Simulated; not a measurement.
# Au2HoSi2, BLYP: a self-consistent calculation at fixed positions

Program: an electronic-structure code (development build), plane waves with its own PAW datasets. The cell is a known structure type with other elements put in, at an estimated volume. It was generated, and needn't be a real material.

## Input

Lengths are in Å, energies in eV and positions fractional. Keys for the starting density, mixing and convergence are left out.

```yaml
crystal:
  lattice:
    - [0.0, 4.199392, 0.0]
    - [4.199392, 0.0, 0.0]
    - [2.099696, 2.099696, -5.041723]
  atoms:
    - { symbol: Au, position: [0.75, 0.25, 0.5] }
    - { symbol: Au, position: [0.25, 0.75, 0.5] }
    - { symbol: Ho, position: [0.0, 0.0, 0.0] }
    - { symbol: Si, position: [0.375, 0.375, 0.25] }
    - { symbol: Si, position: [0.625, 0.625, 0.75] }
kpoints:
  mp_grid: { grid: [5, 5, 4], shift: [0.5, 0.5, 0.5] }
magnetization:
  spin_polarized: false
scf:
  occupations: { method: fermi_dirac }
  lower_state_search: "off"
hamiltonian:
  pseudopotentials: { kind: paw }
  xc: blyp
basis:
  ecutwfc: 420
```

## Result

- Free energy: -38971.6363 eV per cell, -7794.3273 eV per atom (its zero depends on the PAW datasets)
- Energy extrapolated to zero smearing: -38971.3013 eV per cell
- Valence electrons: 67
- k-points at the start of the run: 30
- Spin: not polarised

Electrons near each atom are the smooth valence density's integral over a sphere (radii in Å: Au 1.40, Ho 1.40, Si 1.40). The spheres may overlap, only waves up to 11 Å⁻¹ are summed, and the values aren't ionic charges.

| Atom | Electrons |
|---|---|
| Au 1 | 18.24 |
| Au 2 | 18.24 |
| Ho 3 | 18.97 |
| Si 4 | 3.77 |
| Si 5 | 3.77 |

Long-wave Fourier components of the smooth valence density, as its integral over the cell times exp(-iG·r), in electrons:

| h k l | d, Å | Re | Im |
|---|---|---|---|
| 0 0 1 | 5.042 | -14.1 | 0.00 |
| 0 1 0 | 3.877 | 13.1 | 0.00 |
| 0 1 1 | 3.877 | 13.1 | 0.00 |
| 1 0 0 | 3.877 | 13.1 | 0.00 |
| 1 0 1 | 3.877 | 13.1 | 0.00 |
| 1 1 1 | 2.969 | -7.63 | 0.00 |
| 1 -1 0 | 2.969 | -7.63 | 0.00 |
| 0 1 2 | 2.624 | 13.3 | 0.00 |
| 0 1 -1 | 2.624 | 13.3 | 0.00 |
| 1 0 2 | 2.624 | 13.3 | 0.00 |
| 1 0 -1 | 2.624 | 13.3 | 0.00 |
| 1 1 0 | 2.559 | 32.0 | 0.00 |
| 1 1 2 | 2.559 | 32.0 | 0.00 |
| 1 -1 1 | 2.559 | 32.0 | 0.00 |

This state isn't known to be the ground state.
